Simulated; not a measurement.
# Sm2Cs2Se6Zn2, RPBE: a self-consistent calculation at fixed positions

Program: an electronic-structure code (development build), plane waves with its own PAW datasets. The cell matches entry 4317670 of the Crystallography Open Database, at 0.978 times its volume per atom.

## Input

Lengths are in Å, energies in eV and positions fractional. Keys for the starting density, mixing and convergence are left out.

```yaml
crystal:
  lattice:
    - [4.162206, 0.0, 0.0]
    - [2.081103, -7.817722, 0.0]
    - [0.0, 0.0, -11.019151]
  atoms:
    - { symbol: Sm, position: [0.0, 0.0, 0.0] }
    - { symbol: Sm, position: [0.0, 0.0, 0.5] }
    - { symbol: Cs, position: [0.74053, 0.51894, 0.75] }
    - { symbol: Cs, position: [0.25947, 0.48106, 0.25] }
    - { symbol: Se, position: [0.37981, 0.24038, 0.93795] }
    - { symbol: Se, position: [0.62019, 0.75962, 0.43795] }
    - { symbol: Se, position: [0.62019, 0.75962, 0.06205] }
    - { symbol: Se, position: [0.37981, 0.24038, 0.56205] }
    - { symbol: Se, position: [0.05473, 0.89054, 0.75] }
    - { symbol: Se, position: [0.94527, 0.10946, 0.25] }
    - { symbol: Zn, position: [0.45985, 0.0803, 0.75] }
    - { symbol: Zn, position: [0.54015, 0.9197, 0.25] }
kpoints:
  mp_grid: { grid: [5, 3, 2], shift: [0.0, 0.0, 0.5] }
magnetization:
  spin_polarized: false
scf:
  occupations: { method: cold, width: 0.0615 }
  lower_state_search: "off"
hamiltonian:
  pseudopotentials: { kind: paw }
  xc: rpbe
basis:
  ecutwfc: 420
```

## Result

- Free energy: -67376.9952 eV per cell, -5614.7496 eV per atom (its zero depends on the PAW datasets)
- Energy extrapolated to zero smearing: -67376.9979 eV per cell
- Valence electrons: 170
- k-points at the start of the run: 8
- Spin: not polarised

Electrons near each atom are the smooth valence density's integral over a sphere (radii in Å: Sm 1.40, Cs 1.40, Se 1.40, Zn 1.40). The spheres may overlap, only waves up to 11 Å⁻¹ are summed, and the values aren't ionic charges.

| Atom | Electrons |
|---|---|
| Sm 1 | 13.67 |
| Sm 2 | 13.67 |
| Cs 3 | 6.70 |
| Cs 4 | 6.70 |
| Se 5 | 15.11 |
| Se 6 | 15.11 |
| Se 7 | 15.11 |
| Se 8 | 15.11 |
| Se 9 | 15.15 |
| Se 10 | 15.15 |
| Zn 11 | 11.37 |
| Zn 12 | 11.37 |

Long-wave Fourier components of the smooth valence density, as its integral over the cell times exp(-iG·r), in electrons:

| h k l | d, Å | Re | Im |
|---|---|---|---|
| 0 1 0 | 7.818 | 60.3 | 0.00 |
| 0 1 1 | 6.376 | 12.6 | 0.00 |
| 0 1 -1 | 6.376 | -12.6 | 0.00 |
| 0 0 2 | 5.510 | 4.25 | 0.00 |
| 0 1 2 | 4.503 | -1.91 | 0.00 |
| 0 1 -2 | 4.503 | -1.91 | 0.00 |
| 1 0 0 | 4.022 | -10.5 | 0.00 |
| 1 1 0 | 4.022 | -10.6 | 0.00 |
| 0 2 0 | 3.909 | -5.01 | 0.00 |
| 1 0 1 | 3.778 | 17.3 | 0.00 |
| 1 0 -1 | 3.778 | -17.3 | 0.00 |
| 1 1 1 | 3.778 | -17.3 | 0.00 |
| 1 1 -1 | 3.778 | 17.3 | 0.00 |
| 0 2 1 | 3.684 | -4.23 | 0.00 |

This state isn't known to be the ground state.
